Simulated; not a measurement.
# CoSrO3, LC-ωPBE: a self-consistent calculation at fixed positions

Program: an electronic-structure code (development build), plane waves with its own PAW datasets. The cell is a known structure type with other elements put in, at an estimated volume. It was generated, and needn't be a real material.

## Input

Lengths are in Å, energies in eV and positions fractional. Keys for the starting density, mixing and convergence are left out.

```yaml
crystal:
  lattice:
    - [4.045212, 0.0, 0.0]
    - [0.0, 4.045212, 0.0]
    - [0.0, 0.0, 4.045212]
  atoms:
    - { symbol: Co, position: [0.0, 0.0, 0.0], spin: 3.0 }
    - { symbol: Sr, position: [0.5, 0.5, 0.5] }
    - { symbol: O, position: [0.5, 0.0, 0.0] }
    - { symbol: O, position: [0.0, 0.5, 0.0] }
    - { symbol: O, position: [0.0, 0.0, 0.5] }
kpoints:
  mp_grid: { grid: [5, 5, 5], shift: [0, 0, 0] }
magnetization:
  spin_polarized: true
scf:
  occupations: { method: fermi_dirac, width: 0.0355 }
hamiltonian:
  pseudopotentials: { kind: paw }
  xc: lc_wpbe
basis:
  ecutwfc: 420
```

## Result

- Free energy: -10374.7397 eV per cell, -2074.9479 eV per atom (its zero depends on the PAW datasets)
- Energy extrapolated to zero smearing: -10374.7397 eV per cell
- Valence electrons: 45
- k-points at the start of the run: 10
- Spin: collinear
- Total spin moment of the cell: about 5.0 μB

Electrons near each atom are the smooth valence density's integral over a sphere (radii in Å: Co 1.39, Sr 1.40, O 0.95). The spheres may overlap, only waves up to 11 Å⁻¹ are summed, and the values aren't ionic charges. The spin moments are the program's own, from other spheres that don't overlap.

| Atom | Electrons | Spin moment, μB |
|---|---|---|
| Co 1 | 16.65 | 3.19 |
| Sr 2 | 7.96 | 0.00 |
| O 3 | 5.67 | 0.31 |
| O 4 | 5.67 | 0.34 |
| O 5 | 5.48 | 0.89 |

Long-wave Fourier components of the smooth valence density, as its integral over the cell times exp(-iG·r), in electrons:

| h k l | d, Å | Re | Im |
|---|---|---|---|
| 0 0 1 | 4.045 | 13.2 | 0.00 |
| 0 1 0 | 4.045 | 12.7 | 0.00 |
| 1 0 0 | 4.045 | 12.7 | 0.00 |
| 0 1 1 | 2.860 | 12.1 | 0.00 |
| 0 1 -1 | 2.860 | 12.1 | 0.00 |
| 1 0 1 | 2.860 | 11.9 | 0.00 |
| 1 0 -1 | 2.860 | 11.9 | 0.00 |
| 1 1 0 | 2.860 | 11.7 | 0.00 |
| 1 -1 0 | 2.860 | 11.7 | 0.00 |
| 1 1 1 | 2.336 | -3.53 | 0.00 |
| 1 1 -1 | 2.336 | -3.53 | 0.00 |
| 1 -1 1 | 2.336 | -3.55 | 0.00 |
| 1 -1 -1 | 2.336 | -3.55 | 0.00 |
| 0 0 2 | 2.023 | 20.8 | 0.00 |

This state isn't known to be the ground state. A hybrid can settle in a wrong state on a partly filled d or f shell, so these values are doubtful.
